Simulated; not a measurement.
# La4S4O4, PBE: a self-consistent calculation at fixed positions

Program: an electronic-structure code (development build), plane waves with its own PAW datasets. The cell matches entry 1000280 of the Crystallography Open Database, at 0.993 times its volume per atom.

## Input

Lengths are in Å, energies in eV and positions fractional. Keys for the starting density, mixing and convergence are left out.

```yaml
crystal:
  lattice:
    - [0.0, 5.929805, 0.0]
    - [6.592829, -2.964902, 0.0]
    - [0.0, 0.0, -5.924816]
  atoms:
    - { symbol: La, position: [0.3392, 0.6784, 0.0] }
    - { symbol: La, position: [0.1608, 0.3216, 0.5] }
    - { symbol: La, position: [0.6608, 0.3216, 0.0] }
    - { symbol: La, position: [0.8392, 0.6784, 0.5] }
    - { symbol: S, position: [0.375, 0.0, 0.6253] }
    - { symbol: S, position: [0.125, 0.0, 0.1253] }
    - { symbol: S, position: [0.625, 0.0, 0.3747] }
    - { symbol: S, position: [0.875, 0.0, 0.8747] }
    - { symbol: O, position: [0.4946, 0.5, 0.75] }
    - { symbol: O, position: [0.0054, 0.5, 0.25] }
    - { symbol: O, position: [0.5054, 0.5, 0.25] }
    - { symbol: O, position: [0.9946, 0.5, 0.75] }
kpoints:
  mp_grid: { grid: [4, 3, 3], shift: [0.5, 0.5, 0.0] }
magnetization:
  spin_polarized: false
scf:
  occupations: { method: fermi_dirac }
  lower_state_search: "off"
hamiltonian:
  pseudopotentials: { kind: paw }
  xc: pbe
basis:
  ecutwfc: 420
```

## Result

- Free energy: -30900.1003 eV per cell, -2575.0084 eV per atom (its zero depends on the PAW datasets)
- Energy extrapolated to zero smearing: -30900.1002 eV per cell
- Valence electrons: 92
- k-points at the start of the run: 12
- Spin: not polarised

Electrons near each atom are the smooth valence density's integral over a sphere (radii in Å: La 1.40, S 1.32, O 0.95). The spheres may overlap, only waves up to 11 Å⁻¹ are summed, and the values aren't ionic charges.

| Atom | Electrons |
|---|---|
| La 1 | 8.26 |
| La 2 | 8.26 |
| La 3 | 8.26 |
| La 4 | 8.26 |
| S 5 | 5.43 |
| S 6 | 5.43 |
| S 7 | 5.43 |
| S 8 | 5.43 |
| O 9 | 5.69 |
| O 10 | 5.69 |
| O 11 | 5.69 |
| O 12 | 5.69 |

Long-wave Fourier components of the smooth valence density, as its integral over the cell times exp(-iG·r), in electrons:

| h k l | d, Å | Re | Im |
|---|---|---|---|
| 0 1 0 | 6.593 | -17.6 | 0.00 |
| 1 0 1 | 3.994 | -5.23 | 0.00 |
| 1 0 -1 | 3.994 | -5.23 | 0.00 |
| 1 -1 1 | 3.994 | -5.23 | 0.00 |
| 1 -1 -1 | 3.994 | -5.23 | 0.00 |
| 0 2 0 | 3.296 | 19.7 | 0.00 |
| 1 1 1 | 3.033 | 21.6 | 0.00 |
| 1 1 -1 | 3.033 | 21.6 | 0.00 |
| 1 -2 1 | 3.033 | 21.6 | 0.00 |
| 1 -2 -1 | 3.033 | 21.6 | 0.00 |
| 2 -1 0 | 2.965 | -2.39 | 0.00 |
| 0 0 2 | 2.962 | -2.49 | 0.00 |
| 2 0 0 | 2.704 | 11.0 | 0.00 |
| 2 -2 0 | 2.704 | 11.0 | 0.00 |

This state isn't known to be the ground state.
